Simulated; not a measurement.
# Bi2La2Se2O2, a composed functional: a self-consistent calculation at fixed positions

Program: an electronic-structure code (development build), plane waves with its own PAW datasets. The cell is a known structure type with other elements put in, at an estimated volume. It was generated, and needn't be a real material.

## Input

Lengths are in Å, energies in eV and positions fractional. Keys for the starting density, mixing and convergence are left out.

```yaml
crystal:
  lattice:
    - [4.323745, 0.0, 0.0]
    - [0.0, 4.323745, 0.0]
    - [0.0, 0.0, 9.3526]
  atoms:
    - { symbol: Bi, position: [0.25, 0.75, 0.5] }
    - { symbol: Bi, position: [0.75, 0.25, 0.5] }
    - { symbol: La, position: [0.25, 0.25, 0.1398] }
    - { symbol: La, position: [0.75, 0.75, 0.8602] }
    - { symbol: Se, position: [0.25, 0.25, 0.6698] }
    - { symbol: Se, position: [0.75, 0.75, 0.3302] }
    - { symbol: O, position: [0.25, 0.75, 0.0] }
    - { symbol: O, position: [0.75, 0.25, 0.0] }
kpoints:
  mp_grid: { grid: [4, 4, 2], shift: [0.5, 0.5, 0.0] }
magnetization:
  spin_polarized: false
scf:
  occupations: { method: fermi_dirac }
  lower_state_search: "off"
hamiltonian:
  pseudopotentials: { kind: paw }
  xc: { exchange: { slater: 0.9, rpw86: 0.1 }, correlation: pbe }
basis:
  ecutwfc: 420
```

## Result

- Free energy: -47982.6981 eV per cell, -5997.8373 eV per atom (its zero depends on the PAW datasets)
- Energy extrapolated to zero smearing: -47982.6030 eV per cell
- Valence electrons: 96
- k-points at the start of the run: 6
- Spin: not polarised

Electrons near each atom are the smooth valence density's integral over a sphere (radii in Å: Bi 1.40, La 1.40, Se 1.40, O 0.95). The spheres may overlap, only waves up to 11 Å⁻¹ are summed, and the values aren't ionic charges.

| Atom | Electrons |
|---|---|
| Bi 1 | 13.08 |
| Bi 2 | 13.08 |
| La 3 | 8.10 |
| La 4 | 8.10 |
| Se 5 | 15.21 |
| Se 6 | 15.21 |
| O 7 | 5.53 |
| O 8 | 5.53 |

Long-wave Fourier components of the smooth valence density, as its integral over the cell times exp(-iG·r), in electrons:

| h k l | d, Å | Re | Im |
|---|---|---|---|
| 0 0 1 | 9.353 | -18.3 | 0.00 |
| 0 0 2 | 4.676 | 16.4 | 0.00 |
| 0 1 1 | 3.925 | 13.1 | 0.00 |
| 0 1 -1 | 3.925 | -13.1 | 0.00 |
| 1 0 1 | 3.925 | 13.1 | 0.00 |
| 1 0 -1 | 3.925 | -13.1 | 0.00 |
| 0 1 2 | 3.175 | -27.6 | 0.00 |
| 0 1 -2 | 3.175 | 27.6 | 0.00 |
| 1 0 2 | 3.175 | -27.6 | 0.00 |
| 1 0 -2 | 3.175 | 27.6 | 0.00 |
| 0 0 3 | 3.118 | 7.66 | 0.00 |
| 1 1 0 | 3.057 | -5.15 | 0.00 |
| 1 -1 0 | 3.057 | 5.15 | 0.00 |
| 1 1 1 | 2.906 | -0.86 | 0.00 |

This state isn't known to be the ground state.
